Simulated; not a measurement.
# Na2N2O6, ωPBEh: a self-consistent calculation at fixed positions

Program: an electronic-structure code (development build), plane waves with its own PAW datasets. The cell is strained, with displaced atoms. It was generated, and needn't be a real material.

## Input

Lengths are in Å, energies in eV and positions fractional. Keys for the starting density, mixing and convergence are left out.

```yaml
crystal:
  lattice:
    - [4.975677, 0.051026, -0.047674]
    - [-2.443649, 4.362211, 0.054679]
    - [-2.525829, 1.476441, 5.595751]
  atoms:
    - { symbol: Na, position: [0.005638, 0.008408, 0.001842] }
    - { symbol: Na, position: [0.491089, 0.494537, 0.513293] }
    - { symbol: "N", position: [0.25455, 0.786407, 0.735344] }
    - { symbol: "N", position: [0.752232, 0.241689, 0.241304] }
    - { symbol: O, position: [0.492906, 0.751961, 0.761587] }
    - { symbol: O, position: [0.258162, 0.008355, 0.763924] }
    - { symbol: O, position: [0.028397, 0.567895, 0.742917] }
    - { symbol: O, position: [0.49359, 0.206903, 0.234128] }
    - { symbol: O, position: [0.741217, 0.988582, 0.250146] }
    - { symbol: O, position: [0.009591, 0.506836, 0.223286] }
kpoints:
  mp_grid: { grid: [3, 3, 2], shift: [0, 0, 0] }
magnetization:
  spin_polarized: false
scf:
  occupations: { method: fermi_dirac }
hamiltonian:
  pseudopotentials: { kind: paw }
  xc: wpbeh
basis:
  ecutwfc: 420
```

## Result

The hybrid ran on the mesh above. Its free energy and density were then corrected to a 4×4×3 mesh, by adding the change that a PBE run showed between the two meshes.

- Free energy: -7139.2463 eV per cell, -713.9246 eV per atom (its zero depends on the PAW datasets)
- Valence electrons: 64
- k-points at the start of the run: 10
- Spin: not polarised

Electrons near each atom are the smooth valence density's integral over a sphere (radii in Å: Na 1.40, N 1.02, O 0.95). The spheres may overlap, only waves up to 11 Å⁻¹ are summed, and the values aren't ionic charges.

| Atom | Electrons |
|---|---|
| Na 1 | 8.39 |
| Na 2 | 8.33 |
| N 3 | 7.67 |
| N 4 | 6.81 |
| O 5 | 6.13 |
| O 6 | 6.22 |
| O 7 | 6.35 |
| O 8 | 6.15 |
| O 9 | 6.11 |
| O 10 | 5.85 |

Long-wave Fourier components of the smooth valence density, as its integral over the cell times exp(-iG·r), in electrons:

| h k l | d, Å | Re | Im |
|---|---|---|---|
| 0 0 1 | 5.560 | 2.02 | 0.65 |
| 0 1 0 | 4.228 | 2.90 | 1.98 |
| 1 0 0 | 4.213 | -0.67 | -2.36 |
| 1 -1 -1 | 4.178 | -3.08 | -2.00 |
| 0 1 1 | 3.906 | -3.45 | -1.82 |
| 1 0 -1 | 3.884 | -3.28 | 1.04 |
| 1 -1 0 | 3.778 | -3.31 | -1.15 |
| 1 -1 -2 | 3.026 | 29.5 | -0.13 |
| 1 0 1 | 3.001 | 28.2 | -0.63 |
| 0 1 -1 | 3.001 | 28.6 | 0.23 |
| 0 0 2 | 2.780 | -17.6 | -3.29 |
| 0 1 2 | 2.674 | -3.32 | 0.43 |
| 1 0 -2 | 2.663 | 0.46 | 1.28 |
| 1 -1 1 | 2.604 | 1.38 | 0.73 |

This state isn't known to be the ground state.
